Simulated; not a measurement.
# Ag4Sn2As4, r2SCAN: a self-consistent calculation at fixed positions

Program: an electronic-structure code (development build), plane waves with its own PAW datasets. The cell is a known structure type with other elements put in, at an estimated volume. It was generated, and needn't be a real material.

## Input

Lengths are in Å, energies in eV and positions fractional. Keys for the starting density, mixing and convergence are left out.

```yaml
crystal:
  lattice:
    - [0.0, 0.0, 5.989326]
    - [6.312782, -3.33061, 2.994663]
    - [6.312782, 3.33061, -2.994663]
  atoms:
    - { symbol: Ag, position: [0.34, 0.0129, 0.6929] }
    - { symbol: Ag, position: [0.66, 0.9871, 0.3071] }
    - { symbol: Ag, position: [0.16, 0.6929, 0.0129] }
    - { symbol: Ag, position: [0.84, 0.3071, 0.9871] }
    - { symbol: Sn, position: [0.25, 0.5, 0.5] }
    - { symbol: Sn, position: [0.75, 0.5, 0.5] }
    - { symbol: As, position: [0.3252, 0.773, 0.4234] }
    - { symbol: As, position: [0.6748, 0.227, 0.5766] }
    - { symbol: As, position: [0.1748, 0.4234, 0.773] }
    - { symbol: As, position: [0.8252, 0.5766, 0.227] }
kpoints:
  mp_grid: { grid: [4, 3, 3], shift: [0.5, 0.5, 0.5] }
magnetization:
  spin_polarized: false
scf:
  occupations: { method: fermi_dirac }
  lower_state_search: "off"
hamiltonian:
  pseudopotentials: { kind: paw }
  xc: r2scan
basis:
  ecutwfc: 500
```

## Result

- Free energy: -61939.0890 eV per cell, -6193.9089 eV per atom (its zero depends on the PAW datasets)
- Energy extrapolated to zero smearing: -61939.0685 eV per cell
- Valence electrons: 164
- k-points at the start of the run: 12
- Spin: not polarised

Electrons near each atom are the smooth valence density's integral over a sphere (radii in Å: Ag 1.40, Sn 1.40, As 1.40). The spheres may overlap, only waves up to 11 Å⁻¹ are summed, and the values aren't ionic charges.

| Atom | Electrons |
|---|---|
| Ag 1 | 17.77 |
| Ag 2 | 17.77 |
| Ag 3 | 17.77 |
| Ag 4 | 17.77 |
| Sn 5 | 13.18 |
| Sn 6 | 13.18 |
| As 7 | 14.53 |
| As 8 | 14.53 |
| As 9 | 14.53 |
| As 10 | 14.53 |

Long-wave Fourier components of the smooth valence density, as its integral over the cell times exp(-iG·r), in electrons:

| h k l | d, Å | Re | Im |
|---|---|---|---|
| 0 1 1 | 6.313 | 23.2 | 0.00 |
| 0 0 1 | 5.891 | -21.6 | 0.00 |
| 0 1 0 | 5.891 | -21.6 | 0.00 |
| 1 1 1 | 3.639 | 8.09 | 0.00 |
| 1 2 0 | 3.639 | -8.09 | 0.00 |
| 1 -1 -1 | 3.639 | -8.09 | 0.00 |
| 1 0 -2 | 3.639 | 8.09 | 0.00 |
| 0 1 2 | 3.558 | -40.8 | 0.00 |
| 0 2 1 | 3.558 | -40.8 | 0.00 |
| 0 1 -1 | 3.331 | -30.5 | 0.00 |
| 0 2 2 | 3.156 | -59.9 | 0.00 |
| 2 1 -1 | 2.995 | 75.0 | 0.00 |
| 0 0 2 | 2.946 | 14.1 | 0.00 |
| 0 2 0 | 2.946 | 14.1 | 0.00 |

This state isn't known to be the ground state.
